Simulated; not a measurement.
# Li2S2O6F2, a composed functional: a self-consistent calculation at fixed positions

Program: an electronic-structure code (development build), plane waves with its own PAW datasets. The cell is disordered. It was generated, and needn't be a real material.

## Input

Lengths are in Å, energies in eV and positions fractional. Keys for the starting density, mixing and convergence are left out.

```yaml
crystal:
  lattice:
    - [5.629645, 0.048023, 0.352732]
    - [-0.30341, 5.965856, -0.872476]
    - [0.217345, -0.999556, 5.247117]
  atoms:
    - { symbol: Li, position: [0.860739, 0.592639, 0.210007] }
    - { symbol: Li, position: [0.195513, 0.11827, 0.858826] }
    - { symbol: S, position: [0.985932, 0.266155, 0.46691] }
    - { symbol: S, position: [0.658114, 0.114748, 0.094004] }
    - { symbol: O, position: [0.666168, 0.027387, 0.592052] }
    - { symbol: O, position: [0.792351, 0.726551, 0.809175] }
    - { symbol: O, position: [0.130669, 0.669391, 0.602836] }
    - { symbol: O, position: [0.43526, 0.753335, 0.385697] }
    - { symbol: F, position: [0.443959, 0.758039, 0.774527] }
    - { symbol: F, position: [0.354677, 0.39636, 0.288995] }
    - { symbol: O, position: [0.196079, 0.910429, 0.215056] }
    - { symbol: O, position: [0.310531, 0.561407, 0.008763] }
kpoints:
  mp_grid: { grid: [3, 3, 4], shift: [0.0, 0.5, 0.0] }
magnetization:
  spin_polarized: false
scf:
  occupations: { method: fermi_dirac }
  lower_state_search: "off"
hamiltonian:
  pseudopotentials: { kind: paw }
  xc:
    exchange: { pbe: { weight: 1.0, kappa: 1.18, mu: 0.1084 } }
    correlation: pbesol
basis:
  ecutwfc: 420
```

## Result

- Free energy: -7097.4967 eV per cell, -591.4581 eV per atom (its zero depends on the PAW datasets)
- Energy extrapolated to zero smearing: -7097.3109 eV per cell
- Valence electrons: 68
- k-points at the start of the run: 19
- Spin: not polarised

Electrons near each atom are the smooth valence density's integral over a sphere (radii in Å: Li 1.40, S 1.32, O 0.95, F 0.96). The spheres may overlap, only waves up to 11 Å⁻¹ are summed, and the values aren't ionic charges.

| Atom | Electrons |
|---|---|
| Li 1 | 2.25 |
| Li 2 | 2.25 |
| S 3 | 4.72 |
| S 4 | 4.66 |
| O 5 | 5.18 |
| O 6 | 5.16 |
| O 7 | 5.16 |
| O 8 | 5.09 |
| F 9 | 6.43 |
| F 10 | 6.50 |
| O 11 | 5.17 |
| O 12 | 5.14 |

Long-wave Fourier components of the smooth valence density, as its integral over the cell times exp(-iG·r), in electrons:

| h k l | d, Å | Re | Im |
|---|---|---|---|
| 0 1 0 | 5.700 | -0.45 | 14.4 |
| 1 0 0 | 5.611 | -8.53 | -9.90 |
| 0 0 1 | 5.029 | -3.55 | -1.49 |
| 0 1 -1 | 4.584 | 8.84 | -2.26 |
| 1 -1 0 | 4.037 | -5.69 | 13.7 |
| 1 1 0 | 3.962 | 3.62 | 3.83 |
| 1 0 1 | 3.922 | -11.1 | -0.08 |
| 1 -1 1 | 3.730 | 1.54 | -7.79 |
| 1 0 -1 | 3.590 | 6.39 | -1.88 |
| 1 1 -1 | 3.394 | -0.76 | 7.14 |
| 0 1 1 | 3.279 | -11.3 | 3.23 |
| 0 2 -1 | 2.921 | -5.66 | 5.15 |
| 1 1 1 | 2.890 | 2.44 | -5.87 |
| 0 2 0 | 2.850 | -6.32 | -4.47 |

This state isn't known to be the ground state.
